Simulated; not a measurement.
# SnLiMgPd, PBE: a self-consistent calculation at fixed positions

Program: an electronic-structure code (development build), plane waves with its own PAW datasets. The cell is strained, with displaced atoms. It was generated, and needn't be a real material.

## Input

Lengths are in Å, energies in eV and positions fractional. Keys for the starting density, mixing and convergence are left out.

```yaml
crystal:
  lattice:
    - [0.038549, 3.248364, 3.299736]
    - [3.291057, -0.013231, 3.351515]
    - [3.246431, 3.255517, 0.031396]
  atoms:
    - { symbol: Sn, position: [0.012204, 0.995451, 0.986766] }
    - { symbol: Li, position: [0.743217, 0.777131, 0.763668] }
    - { symbol: Mg, position: [0.471553, 0.489512, 0.525454] }
    - { symbol: Pd, position: [0.249812, 0.234275, 0.253412] }
kpoints:
  mp_grid: { grid: [5, 5, 5], shift: [0.5, 0.0, 0.5] }
magnetization:
  spin_polarized: false
scf:
  occupations: { method: fermi_dirac }
  lower_state_search: "off"
hamiltonian:
  pseudopotentials: { kind: paw }
  xc: pbe
basis:
  ecutwfc: 420
```

## Result

- Free energy: -15127.7835 eV per cell, -3781.9459 eV per atom (its zero depends on the PAW datasets)
- Energy extrapolated to zero smearing: -15127.7604 eV per cell
- Valence electrons: 45
- k-points at the start of the run: 63
- Spin: not polarised

Electrons near each atom are the smooth valence density's integral over a sphere (radii in Å: Sn 1.40, Li 1.40, Mg 1.40, Pd 1.40). The spheres may overlap, only waves up to 11 Å⁻¹ are summed, and the values aren't ionic charges.

| Atom | Electrons |
|---|---|
| Sn 1 | 12.31 |
| Li 2 | 2.83 |
| Mg 3 | 8.96 |
| Pd 4 | 17.33 |

Long-wave Fourier components of the smooth valence density, as the integral over the cell of the density times exp(-iG·r), in electrons:

| h k l | d, Å | Re | Im |
|---|---|---|---|
| 0 1 0 | 3.820 | 3.70 | -11.8 |
| 1 1 1 | 3.800 | 0.42 | 11.2 |
| 0 0 1 | 3.752 | 1.85 | -9.42 |
| 1 0 0 | 3.741 | 1.90 | -13.6 |
| 1 1 0 | 3.309 | 1.56 | 0.38 |
| 1 0 1 | 3.259 | 1.72 | 0.53 |
| 0 1 1 | 3.249 | 1.73 | -0.18 |
| 1 2 1 | 2.348 | 23.0 | 2.35 |
| 0 1 -1 | 2.329 | 22.9 | 2.01 |
| 2 1 1 | 2.315 | 22.7 | 1.81 |
| 1 -1 0 | 2.303 | 22.8 | -0.48 |
| 1 1 2 | 2.299 | 22.7 | 0.29 |
| 1 0 -1 | 2.289 | 22.3 | 1.49 |
| 1 2 0 | 2.007 | -2.16 | 3.95 |

This state isn't known to be the ground state.
